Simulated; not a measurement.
# Ce4Pd4Pb2, PBE: a self-consistent calculation at fixed positions

Program: an electronic-structure code (development build), plane waves with its own PAW datasets. The cell is strained, with displaced atoms. It was generated, and needn't be a real material.

## Input

Lengths are in Å, energies in eV and positions fractional. Keys for the starting density, mixing and convergence are left out.

```yaml
crystal:
  lattice:
    - [8.056048, -0.01498, -0.008232]
    - [-0.01498, 8.015708, 0.004087]
    - [-0.004024, 0.001998, 3.921606]
  atoms:
    - { symbol: Ce, position: [0.191502, 0.675503, 0.487636] }
    - { symbol: Ce, position: [0.314425, 0.178901, 0.514931] }
    - { symbol: Ce, position: [0.820191, 0.333518, 0.517229] }
    - { symbol: Ce, position: [0.677688, 0.829072, 0.493066] }
    - { symbol: Pd, position: [0.36695, 0.876011, 0.013064] }
    - { symbol: Pd, position: [0.122512, 0.373577, 0.991392] }
    - { symbol: Pd, position: [0.623461, 0.126274, 0.030366] }
    - { symbol: Pd, position: [0.872076, 0.637512, 0.985195] }
    - { symbol: Pb, position: [0.99439, 0.001105, 0.999393] }
    - { symbol: Pb, position: [0.495119, 0.506772, 0.019215] }
kpoints:
  mp_grid: { grid: [3, 3, 5], shift: [0.5, 0.5, 0.0] }
magnetization:
  spin_polarized: false
scf:
  occupations: { method: fermi_dirac }
  lower_state_search: "off"
hamiltonian:
  pseudopotentials: { kind: paw }
  xc: pbe
basis:
  ecutwfc: 420
```

## Result

- Free energy: -78013.9474 eV per cell, -7801.3947 eV per atom (its zero depends on the PAW datasets)
- Energy extrapolated to zero smearing: -78013.4996 eV per cell
- Valence electrons: 148
- k-points at the start of the run: 23
- Spin: not polarised

Electrons near each atom are the smooth valence density's integral over a sphere (radii in Å: Ce 1.40, Pd 1.40, Pb 1.40). The spheres may overlap, only waves up to 11 Å⁻¹ are summed, and the values aren't ionic charges.

| Atom | Electrons |
|---|---|
| Ce 1 | 9.32 |
| Ce 2 | 9.30 |
| Ce 3 | 9.29 |
| Ce 4 | 9.31 |
| Pd 5 | 17.30 |
| Pd 6 | 17.28 |
| Pd 7 | 17.26 |
| Pd 8 | 17.27 |
| Pb 9 | 12.05 |
| Pb 10 | 12.07 |

Long-wave Fourier components of the smooth valence density, as its integral over the cell times exp(-iG·r), in electrons:

| h k l | d, Å | Re | Im |
|---|---|---|---|
| 1 0 0 | 8.056 | -0.01 | -0.75 |
| 0 1 0 | 8.016 | 0.62 | 1.12 |
| 1 -1 0 | 5.693 | -13.9 | 0.93 |
| 1 1 0 | 5.672 | -14.7 | 0.06 |
| 2 0 0 | 4.028 | -0.13 | 1.44 |
| 0 2 0 | 4.008 | 1.50 | 0.02 |
| 0 0 1 | 3.922 | 47.8 | -2.31 |
| 2 -1 0 | 3.604 | 22.3 | 1.64 |
| 2 1 0 | 3.594 | -23.0 | -1.70 |
| 1 -2 0 | 3.594 | -21.0 | -2.19 |
| 1 2 0 | 3.583 | 18.6 | 1.32 |
| 1 0 -1 | 3.529 | 0.58 | -5.01 |
| 0 1 1 | 3.524 | 1.26 | -1.88 |
| 1 0 1 | 3.523 | 1.11 | 4.89 |

This state isn't known to be the ground state.
